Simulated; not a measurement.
# O6Pb2Fe2, r2SCAN: a self-consistent calculation at fixed positions

Program: an electronic-structure code (development build), plane waves with its own PAW datasets. The cell is a known structure type with other elements put in, at an estimated volume. It was generated, and needn't be a real material.

## Input

Lengths are in Å, energies in eV and positions fractional. Keys for the starting density, mixing and convergence are left out.

```yaml
crystal:
  lattice:
    - [3.90691666, 3.90691666, 0.0]
    - [3.90691666, -3.90691666, 0.0]
    - [0.0, 0.0, 4.13799466]
  atoms:
    - { symbol: O, position: [0.25, 0.25, 0.613] }
    - { symbol: O, position: [0.75, 0.75, 0.613] }
    - { symbol: O, position: [0.25, 0.75, 0.613] }
    - { symbol: O, position: [0.75, 0.25, 0.613] }
    - { symbol: O, position: [0.0, 0.5, 0.1339] }
    - { symbol: O, position: [0.5, 0.0, 0.1339] }
    - { symbol: Pb, position: [0.0, 0.0, 0.0] }
    - { symbol: Pb, position: [0.5, 0.5, 0.0] }
    - { symbol: Fe, position: [0.0, 0.5, 0.5281], spin: 4.0 }
    - { symbol: Fe, position: [0.5, 0.0, 0.5281], spin: 4.0 }
kpoints:
  mp_grid: { grid: [3, 3, 4], shift: [0.5, 0.5, 0.5] }
magnetization:
  spin_polarized: true
scf:
  occupations: { method: methfessel_paxton, width: 0.0329 }
hamiltonian:
  pseudopotentials: { kind: paw }
  xc: r2scan
basis:
  ecutwfc: 500
```

## Result

- Free energy: -36222.0116 eV per cell, -3622.2012 eV per atom (its zero depends on the PAW datasets)
- Energy extrapolated to zero smearing: -36222.0114 eV per cell
- Valence electrons: 96
- k-points at the start of the run: 6
- Spin: collinear
- Total spin moment of the cell: about 8.0 μB

Electrons near each atom are the smooth valence density's integral over a sphere (radii in Å: O 0.95, Pb 1.40, Fe 1.40). The spheres may overlap, only waves up to 11 Å⁻¹ are summed, and the values aren't ionic charges. The spin moments are the program's own, from other spheres that don't overlap.

| Atom | Electrons | Spin moment, μB |
|---|---|---|
| O 1 | 5.66 | 0.10 |
| O 2 | 5.66 | 0.10 |
| O 3 | 5.66 | 0.10 |
| O 4 | 5.66 | 0.10 |
| O 5 | 5.74 | 0.26 |
| O 6 | 5.74 | 0.26 |
| Pb 7 | 11.79 | 0.01 |
| Pb 8 | 11.79 | 0.01 |
| Fe 9 | 16.69 | 2.87 |
| Fe 10 | 16.69 | 2.87 |

Long-wave Fourier components of the smooth valence density, as the integral over the cell of the density times exp(-iG·r), in electrons:

| h k l | d, Å | Re | Im |
|---|---|---|---|
| 0 0 1 | 4.138 | -15.0 | 10.2 |
| 1 1 0 | 3.907 | -16.7 | 0.00 |
| 1 -1 0 | 3.907 | -16.7 | 0.00 |
| 1 1 1 | 2.841 | 29.6 | 2.65 |
| 1 1 -1 | 2.841 | 29.6 | -2.65 |
| 1 -1 1 | 2.841 | 29.6 | 2.65 |
| 1 -1 -1 | 2.841 | 29.6 | -2.65 |
| 0 2 0 | 2.763 | 26.4 | 0.00 |
| 2 0 0 | 2.763 | 26.4 | 0.00 |
| 0 2 1 | 2.298 | 7.94 | -11.6 |
| 0 2 -1 | 2.298 | 7.94 | 11.6 |
| 2 0 1 | 2.298 | 7.94 | -11.6 |
| 2 0 -1 | 2.298 | 7.94 | 11.6 |
| 0 0 2 | 2.069 | 26.4 | -24.7 |

This state isn't known to be the ground state.
